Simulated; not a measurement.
# P3Pr4, PBE: a self-consistent calculation at fixed positions

Program: an electronic-structure code (development build), plane waves with its own PAW datasets. The cell is a crystal's, with a point defect. It was generated, and needn't be a real material.

## Input

Lengths are in Å, energies in eV and positions fractional. Keys for the starting density, mixing and convergence are left out.

```yaml
crystal:
  lattice:
    - [-2.905217, -0.128793, 2.86265]
    - [2.965192, -5.983019, 3.18021]
    - [3.196177, 5.956418, 2.896024]
  atoms:
    - { symbol: P, position: [0.988903, 0.012005, 0.994635] }
    - { symbol: P, position: [0.543199, 0.043007, 0.5114] }
    - { symbol: P, position: [0.555761, 0.402306, 0.994133] }
    - { symbol: Pr, position: [0.964405, 0.240871, 0.710794] }
    - { symbol: Pr, position: [0.014286, 0.779635, 0.28496] }
    - { symbol: Pr, position: [0.410775, 0.288799, 0.251253] }
    - { symbol: Pr, position: [0.5762, 0.700458, 0.721328] }
kpoints:
  mp_grid: { grid: [5, 3, 3], shift: [0.5, 0.0, 0.5] }
magnetization:
  spin_polarized: false
scf:
  occupations: { method: fermi_dirac }
  lower_state_search: "off"
hamiltonian:
  pseudopotentials: { kind: paw }
  xc: pbe
basis:
  ecutwfc: 420
```

## Result

- Free energy: -30008.1458 eV per cell, -4286.8780 eV per atom (its zero depends on the PAW datasets)
- Energy extrapolated to zero smearing: -30007.2153 eV per cell
- Valence electrons: 67
- k-points at the start of the run: 23
- Spin: not polarised

Electrons near each atom are the smooth valence density's integral over a sphere (radii in Å: P 1.39, Pr 1.40). The spheres may overlap, only waves up to 11 Å⁻¹ are summed, and the values aren't ionic charges.

| Atom | Electrons |
|---|---|
| P 1 | 4.32 |
| P 2 | 4.71 |
| P 3 | 4.62 |
| Pr 4 | 10.58 |
| Pr 5 | 10.33 |
| Pr 6 | 10.52 |
| Pr 7 | 10.30 |

Long-wave Fourier components of the smooth valence density, as its integral over the cell times exp(-iG·r), in electrons:

| h k l | d, Å | Re | Im |
|---|---|---|---|
| 0 1 0 | 7.026 | 1.62 | -4.38 |
| 0 0 1 | 6.980 | -2.79 | 0.37 |
| 0 1 -1 | 5.961 | -3.49 | -1.35 |
| 0 1 1 | 4.326 | -2.08 | -3.65 |
| 1 0 0 | 4.072 | -0.86 | 2.56 |
| 0 2 -1 | 3.621 | -5.29 | 3.42 |
| 0 1 -2 | 3.602 | 8.87 | -2.55 |
| 1 0 -1 | 3.594 | 9.61 | -0.04 |
| 1 1 0 | 3.562 | 3.33 | 1.82 |
| 0 2 0 | 3.513 | -19.1 | 1.61 |
| 0 0 2 | 3.490 | -17.7 | -2.64 |
| 1 -1 0 | 3.486 | 10.5 | -1.70 |
| 1 1 -1 | 3.464 | -19.1 | -0.35 |
| 1 0 1 | 3.446 | -8.29 | -0.92 |

This state isn't known to be the ground state.
